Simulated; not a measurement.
# SnTe2N2H3, PBEsol: a self-consistent calculation at fixed positions

Program: an electronic-structure code (development build), plane waves with its own PAW datasets. The cell is a crystal's, with a point defect. It was generated, and needn't be a real material.

## Input

Lengths are in Å, energies in eV and positions fractional. Keys for the starting density, mixing and convergence are left out.

```yaml
crystal:
  lattice:
    - [-0.038523, 3.694913, 0.0061]
    - [6.205718, -1.910856, 0.000531]
    - [1.576368, -0.0253, -5.447809]
  atoms:
    - { symbol: Sn, position: [0.013402, 0.00061, 0.990515] }
    - { symbol: Te, position: [0.855936, 0.758671, 0.719973] }
    - { symbol: Te, position: [0.121634, 0.260541, 0.229211] }
    - { symbol: "N", position: [0.628815, 0.226486, 0.745201] }
    - { symbol: "N", position: [0.387104, 0.786932, 0.249066] }
    - { symbol: H, position: [0.405806, 0.801823, 0.38966] }
    - { symbol: H, position: [0.687677, 0.377593, 0.779075] }
    - { symbol: H, position: [0.292267, 0.609245, 0.240651] }
kpoints:
  mp_grid: { grid: [5, 3, 4], shift: [0.5, 0.5, 0.5] }
magnetization:
  spin_polarized: false
scf:
  occupations: { method: fermi_dirac, width: 0.0193 }
  lower_state_search: "off"
hamiltonian:
  pseudopotentials: { kind: paw }
  xc: pbesol
total_charge: 1
basis:
  ecutwfc: 420
```

## Result

- Free energy: -20558.0153 eV per cell, -2569.7519 eV per atom (its zero depends on the PAW datasets)
- Energy extrapolated to zero smearing: -20558.0122 eV per cell
- Valence electrons: 58
- k-points at the start of the run: 30
- Spin: not polarised

Electrons near each atom are the smooth valence density's integral over a sphere (radii in Å: Sn 1.40, Te 1.40, N 1.02, H 0.66). The spheres may overlap, only waves up to 11 Å⁻¹ are summed, and the values aren't ionic charges.

| Atom | Electrons |
|---|---|
| Sn 1 | 12.44 |
| Te 2 | 13.97 |
| Te 3 | 13.96 |
| N 4 | 4.68 |
| N 5 | 5.23 |
| H 6 | 1.40 |
| H 7 | 0.99 |
| H 8 | 0.81 |

Long-wave Fourier components of the smooth valence density, as its integral over the cell times exp(-iG·r), in electrons:

| h k l | d, Å | Re | Im |
|---|---|---|---|
| 0 1 0 | 5.943 | 12.4 | 0.66 |
| 0 0 1 | 5.449 | 10.1 | 0.02 |
| 0 1 1 | 4.721 | -4.30 | -2.78 |
| 0 1 -1 | 3.555 | 20.8 | -5.16 |
| 1 -1 0 | 3.547 | 17.4 | 1.74 |
| 1 0 0 | 3.509 | 16.7 | 0.11 |
| 1 -1 -1 | 3.097 | -10.0 | -1.39 |
| 1 0 1 | 3.062 | -11.4 | -2.72 |
| 0 2 1 | 2.979 | 10.8 | 0.38 |
| 0 2 0 | 2.971 | -16.8 | 3.05 |
| 1 -1 1 | 2.862 | 24.4 | 3.30 |
| 1 0 -1 | 2.850 | 26.5 | -2.59 |
| 0 1 2 | 2.787 | 7.60 | 1.16 |
| 1 -2 0 | 2.728 | -0.21 | -2.13 |

This state isn't known to be the ground state.
